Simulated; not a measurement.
# F6CoSn, LDA: a self-consistent calculation at fixed positions

Program: an electronic-structure code (development build), plane waves with its own PAW datasets. The cell is a known structure type with other elements put in, then strained and with its atoms displaced. It was generated, and needn't be a real material.

## Input

Lengths are in Å, energies in eV and positions fractional. Keys for the starting density, mixing and convergence are left out.

```yaml
crystal:
  lattice:
    - [5.376222, 0.010396, 0.016473]
    - [-2.679108, 4.672577, 0.022242]
    - [-2.670458, 1.585364, 4.802375]
  atoms:
    - { symbol: F, position: [0.41367, 0.988953, 0.254317] }
    - { symbol: F, position: [0.00883, 0.191988, 0.240129] }
    - { symbol: F, position: [0.817849, 0.584714, 0.257557] }
    - { symbol: F, position: [0.570142, 0.018019, 0.749209] }
    - { symbol: F, position: [0.9829, 0.815785, 0.75913] }
    - { symbol: F, position: [0.186582, 0.414987, 0.748753] }
    - { symbol: Co, position: [0.511393, 0.494035, 0.491633] }
    - { symbol: Sn, position: [0.023743, 0.017853, 0.005513] }
kpoints:
  mp_grid: { grid: [4, 4, 4], shift: [0.0, 0.0, 0.0] }
magnetization:
  spin_polarized: true
scf:
  occupations: { method: fermi_dirac }
hamiltonian:
  pseudopotentials: { kind: paw }
  xc: lda
basis:
  ecutwfc: 420
```

## Result

- Free energy: -15701.1860 eV per cell, -1962.6482 eV per atom (its zero depends on the PAW datasets)
- Energy extrapolated to zero smearing: -15701.0895 eV per cell
- Valence electrons: 73
- k-points at the start of the run: 36
- Spin: collinear
- Total spin moment of the cell: about 3.0 μB

Electrons near each atom are the smooth valence density's integral over a sphere (radii in Å: F 0.96, Co 1.39, Sn 1.40). The spheres may overlap, only waves up to 11 Å⁻¹ are summed, and the values aren't ionic charges. The spin moments are the program's own, from other spheres that don't overlap.

| Atom | Electrons | Spin moment, μB |
|---|---|---|
| F 1 | 6.66 | 0.02 |
| F 2 | 6.63 | 0.03 |
| F 3 | 6.61 | 0.06 |
| F 4 | 6.58 | 0.07 |
| F 5 | 6.62 | 0.03 |
| F 6 | 6.65 | 0.03 |
| Co 7 | 15.34 | 2.63 |
| Sn 8 | 12.61 | 0.00 |

Long-wave Fourier components of the smooth valence density, as the integral over the cell of the density times exp(-iG·r), in electrons:

| h k l | d, Å | Re | Im |
|---|---|---|---|
| 0 0 1 | 4.800 | -3.66 | -1.09 |
| 1 0 0 | 4.457 | 2.52 | -0.79 |
| 0 1 0 | 4.432 | 2.50 | -2.08 |
| 1 -1 -1 | 4.430 | 2.92 | 2.25 |
| 0 1 1 | 3.946 | 19.4 | -0.06 |
| 1 -1 0 | 3.906 | 18.8 | -2.43 |
| 1 0 -1 | 3.897 | 19.2 | -2.43 |
| 1 0 1 | 2.867 | 24.1 | -2.16 |
| 1 -1 -2 | 2.849 | 21.2 | -1.73 |
| 0 1 -1 | 2.835 | 23.3 | -1.12 |
| 1 1 0 | 2.702 | 5.09 | -2.44 |
| 1 -2 -1 | 2.693 | 5.97 | -1.81 |
| 2 -1 -1 | 2.688 | 4.97 | -5.55 |
| 0 1 2 | 2.467 | -10.7 | -2.63 |

This state isn't known to be the ground state.
